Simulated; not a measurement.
# HgAsBr2, r2SCANh: a self-consistent calculation at fixed positions

Program: an electronic-structure code (development build), plane waves with its own PAW datasets. The cell is a known structure type with other elements put in, at an estimated volume. It was generated, and needn't be a real material.

## Input

Lengths are in Å, energies in eV and positions fractional. Keys for the starting density, mixing and convergence are left out.

```yaml
crystal:
  lattice:
    - [4.121625, 0.0, 0.0]
    - [-2.060812, 3.569432, 0.0]
    - [-2.060812, 1.189807, 7.150466]
  atoms:
    - { symbol: Hg, position: [0.5, 0.5, 0.5] }
    - { symbol: As, position: [0.0, 0.0, 0.0] }
    - { symbol: Br, position: [0.26, 0.74, 0.78] }
    - { symbol: Br, position: [0.74, 0.26, 0.22] }
kpoints:
  mp_grid: { grid: [3, 3, 2], shift: [0, 0, 0] }
magnetization:
  spin_polarized: false
scf:
  occupations: { method: fermi_dirac }
hamiltonian:
  pseudopotentials: { kind: paw }
  xc: r2scanh
basis:
  ecutwfc: 500
```

## Result

The hybrid ran on the mesh above. Its free energy and density were then corrected to a 5×5×3 mesh, by adding the change that an r2SCAN run showed between the two meshes.

- Free energy: -24275.0350 eV per cell, -6068.7587 eV per atom (its zero depends on the PAW datasets)
- Valence electrons: 49
- k-points at the start of the run: 8
- Spin: not polarised

Electrons near each atom are the smooth valence density's integral over a sphere (radii in Å: Hg 1.40, As 1.40, Br 1.40). The spheres may overlap, only waves up to 11 Å⁻¹ are summed, and the values aren't ionic charges.

| Atom | Electrons |
|---|---|
| Hg 1 | 18.55 |
| As 2 | 13.56 |
| Br 3 | 6.01 |
| Br 4 | 6.01 |

Long-wave Fourier components of the smooth valence density, as its integral over the cell times exp(-iG·r), in electrons:

| h k l | d, Å | Re | Im |
|---|---|---|---|
| 0 0 1 | 7.151 | -2.32 | 0.00 |
| 0 0 2 | 3.575 | 18.3 | 0.00 |
| 1 0 0 | 3.521 | -3.67 | 0.00 |
| 0 1 0 | 3.521 | -3.67 | 0.00 |
| 1 -1 -1 | 3.521 | -3.67 | 0.00 |
| 0 1 1 | 3.387 | 17.6 | 0.00 |
| 1 0 -1 | 3.387 | 17.6 | 0.00 |
| 1 -1 0 | 3.387 | 17.6 | 0.00 |
| 0 1 -1 | 2.971 | 27.7 | 0.00 |
| 1 0 1 | 2.971 | 27.7 | 0.00 |
| 1 -1 -2 | 2.971 | 27.7 | 0.00 |
| 1 -1 1 | 2.744 | -3.73 | 0.00 |
| 0 1 2 | 2.744 | -3.75 | 0.00 |
| 1 0 -2 | 2.744 | -3.75 | 0.00 |

This state isn't known to be the ground state.
